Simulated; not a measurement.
# Sn2Sb2S4Cl2, a composed functional: a self-consistent calculation at fixed positions

Program: an electronic-structure code (development build), plane waves with its own PAW datasets. The cell is a known structure type with other elements put in, at an estimated volume. It was generated, and needn't be a real material.

## Input

Lengths are in Å, energies in eV and positions fractional. Keys for the starting density, mixing and convergence are left out.

```yaml
crystal:
  lattice:
    - [6.021655, 0.0, 0.0]
    - [3.010828, -6.579972, 0.0]
    - [0.0, 0.0, -5.855074]
  atoms:
    - { symbol: Sn, position: [0.3812, 0.2376, 0.75] }
    - { symbol: Sn, position: [0.6188, 0.7624, 0.25] }
    - { symbol: Sb, position: [0.0795, 0.841, 0.75] }
    - { symbol: Sb, position: [0.9205, 0.159, 0.25] }
    - { symbol: S, position: [0.2183, 0.0, 0.0] }
    - { symbol: S, position: [0.7817, 0.0, 0.5] }
    - { symbol: S, position: [0.7817, 0.0, 0.0] }
    - { symbol: S, position: [0.2183, 0.0, 0.5] }
    - { symbol: Cl, position: [0.7458, 0.5084, 0.75] }
    - { symbol: Cl, position: [0.2542, 0.4916, 0.25] }
kpoints:
  mp_grid: { grid: [2, 2, 2], shift: [0, 0, 0] }
magnetization:
  spin_polarized: false
scf:
  occupations: { method: gaussian, width: 0.0617 }
hamiltonian:
  pseudopotentials: { kind: paw }
  xc: { exchange: pbesol, correlation: pbesol, exx: { coeff: 0.368 } }
basis:
  ecutwfc: 420
```

## Result

The hybrid ran on the mesh above. Its free energy and density were then corrected to a 4×3×3 mesh, by adding the change that a PBEsol run showed between the two meshes.

- Free energy: -30571.6143 eV per cell, -3057.1614 eV per atom (its zero depends on the PAW datasets)
- Valence electrons: 96
- k-points at the start of the run: 6
- Spin: not polarised

Electrons near each atom are the smooth valence density's integral over a sphere (radii in Å: Sn 1.40, Sb 1.40, S 1.32, Cl 1.28). The spheres may overlap, only waves up to 11 Å⁻¹ are summed, and the values aren't ionic charges.

| Atom | Electrons |
|---|---|
| Sn 1 | 11.96 |
| Sn 2 | 11.96 |
| Sb 3 | 13.80 |
| Sb 4 | 13.80 |
| S 5 | 5.90 |
| S 6 | 5.90 |
| S 7 | 5.90 |
| S 8 | 5.90 |
| Cl 9 | 6.15 |
| Cl 10 | 6.15 |

Long-wave Fourier components of the smooth valence density, as its integral over the cell times exp(-iG·r), in electrons:

| h k l | d, Å | Re | Im |
|---|---|---|---|
| 0 1 0 | 6.580 | 23.7 | 0.00 |
| 1 0 0 | 5.476 | 8.37 | 0.00 |
| 1 1 0 | 5.476 | 8.37 | 0.00 |
| 0 1 1 | 4.374 | 1.16 | 0.00 |
| 0 1 -1 | 4.374 | -1.16 | 0.00 |
| 1 0 1 | 3.999 | 14.0 | 0.00 |
| 1 0 -1 | 3.999 | -14.0 | 0.00 |
| 1 1 1 | 3.999 | -14.0 | 0.00 |
| 1 1 -1 | 3.999 | 14.0 | 0.00 |
| 1 2 0 | 3.546 | 16.0 | 0.00 |
| 1 -1 0 | 3.546 | 16.0 | 0.00 |
| 0 2 0 | 3.290 | -4.72 | 0.00 |
| 1 2 1 | 3.033 | -37.8 | 0.00 |
| 1 2 -1 | 3.033 | 37.8 | 0.00 |

This state isn't known to be the ground state.
